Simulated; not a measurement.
# ScRh, r2SCAN: a self-consistent calculation at fixed positions

Program: an electronic-structure code (development build), plane waves with its own PAW datasets. The cell matches entry 2310892 of the Crystallography Open Database, at 1.022 times its volume per atom.

## Input

Lengths are in Å, energies in eV and positions fractional. Keys for the starting density, mixing and convergence are left out.

```yaml
crystal:
  lattice:
    - [3.22752732, 0.0, 0.0]
    - [0.0, 3.22752732, 0.0]
    - [0.0, 0.0, 3.22752732]
  atoms:
    - { symbol: Sc, position: [0.5, 0.5, 0.5] }
    - { symbol: Rh, position: [0.0, 0.0, 0.0] }
kpoints:
  mp_grid: { grid: [6, 6, 6], shift: [0.5, 0.5, 0.5] }
magnetization:
  spin_polarized: false
scf:
  occupations: { method: fermi_dirac }
  lower_state_search: "off"
hamiltonian:
  pseudopotentials: { kind: paw }
  xc: r2scan
basis:
  ecutwfc: 500
```

## Result

- Free energy: -8558.1064 eV per cell, -4279.0532 eV per atom (its zero depends on the PAW datasets)
- Energy extrapolated to zero smearing: -8558.1031 eV per cell
- Valence electrons: 28
- k-points at the start of the run: 10
- Spin: not polarised

Electrons near each atom are the smooth valence density's integral over a sphere (radii in Å: Sc 1.40, Rh 1.40). The spheres may overlap, only waves up to 11 Å⁻¹ are summed, and the values aren't ionic charges.

| Atom | Electrons |
|---|---|
| Sc 1 | 9.68 |
| Rh 2 | 16.33 |

Long-wave Fourier components of the smooth valence density, as its integral over the cell times exp(-iG·r), in electrons:

| h k l | d, Å | Re | Im |
|---|---|---|---|
| 0 0 1 | 3.228 | 4.71 | 0.00 |
| 0 1 0 | 3.228 | 4.71 | 0.00 |
| 1 0 0 | 3.228 | 4.71 | 0.00 |
| 0 1 1 | 2.282 | 12.8 | 0.00 |
| 0 1 -1 | 2.282 | 12.8 | 0.00 |
| 1 0 1 | 2.282 | 12.8 | 0.00 |
| 1 0 -1 | 2.282 | 12.8 | 0.00 |
| 1 1 0 | 2.282 | 12.8 | 0.00 |
| 1 -1 0 | 2.282 | 12.8 | 0.00 |
| 1 1 1 | 1.863 | 2.19 | 0.00 |
| 1 1 -1 | 1.863 | 2.19 | 0.00 |
| 1 -1 1 | 1.863 | 2.19 | 0.00 |
| 1 -1 -1 | 1.863 | 2.19 | 0.00 |
| 0 0 2 | 1.614 | 7.25 | 0.00 |

This state isn't known to be the ground state.
